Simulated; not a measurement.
# LuS2Cs, PBE: a self-consistent calculation at fixed positions

Program: an electronic-structure code (development build), plane waves with its own PAW datasets. The cell is a known structure type with other elements put in, then strained and with its atoms displaced. It was generated, and needn't be a real material.

## Input

Lengths are in Å, energies in eV and positions fractional. Keys for the starting density, mixing and convergence are left out.

```yaml
crystal:
  lattice:
    - [2.088435, 3.634533, -0.0018]
    - [-2.025164, 3.598003, -0.093224]
    - [0.153297, -2.515492, 7.918142]
  atoms:
    - { symbol: Lu, position: [0.595041, 0.452675, 0.502006] }
    - { symbol: S, position: [0.220367, 0.237959, 0.707292] }
    - { symbol: S, position: [0.722612, 0.816471, 0.312718] }
    - { symbol: Cs, position: [0.016731, 0.948135, 0.986347] }
kpoints:
  mp_grid: { grid: [5, 5, 3], shift: [0.5, 0.0, 0.5] }
magnetization:
  spin_polarized: false
scf:
  occupations: { method: fermi_dirac }
  lower_state_search: "off"
hamiltonian:
  pseudopotentials: { kind: paw }
  xc: pbe
basis:
  ecutwfc: 420
```

## Result

- Free energy: -22213.8446 eV per cell, -5553.4611 eV per atom (its zero depends on the PAW datasets)
- Energy extrapolated to zero smearing: -22213.8446 eV per cell
- Valence electrons: 46
- k-points at the start of the run: 38
- Spin: not polarised

Electrons near each atom are the smooth valence density's integral over a sphere (radii in Å: Lu 1.40, S 1.32, Cs 1.40). The spheres may overlap, only waves up to 11 Å⁻¹ are summed, and the values aren't ionic charges.

| Atom | Electrons |
|---|---|
| Lu 1 | 22.78 |
| S 2 | 5.36 |
| S 3 | 5.38 |
| Cs 4 | 6.73 |

Long-wave Fourier components of the smooth valence density, as its integral over the cell times exp(-iG·r), in electrons:

| h k l | d, Å | Re | Im |
|---|---|---|---|
| 0 0 1 | 7.878 | -19.4 | 1.16 |
| 0 0 2 | 3.939 | 17.9 | 1.05 |
| 1 1 -1 | 3.588 | -13.4 | 5.91 |
| 1 0 0 | 3.574 | -11.3 | 10.1 |
| 0 1 0 | 3.479 | -12.3 | -4.47 |
| 0 1 -1 | 3.445 | 14.6 | 7.28 |
| 1 1 0 | 3.431 | 14.9 | -4.67 |
| 1 0 -1 | 3.421 | 13.0 | -12.4 |
| 1 1 -2 | 3.121 | 25.4 | -3.87 |
| 1 0 1 | 3.111 | 23.0 | -9.45 |
| 0 1 1 | 2.973 | 23.3 | 4.89 |
| 0 1 -2 | 2.909 | -11.1 | -5.04 |
| 1 1 1 | 2.835 | -10.6 | 5.75 |
| 1 0 -2 | 2.830 | -8.63 | 9.25 |

This state isn't known to be the ground state.
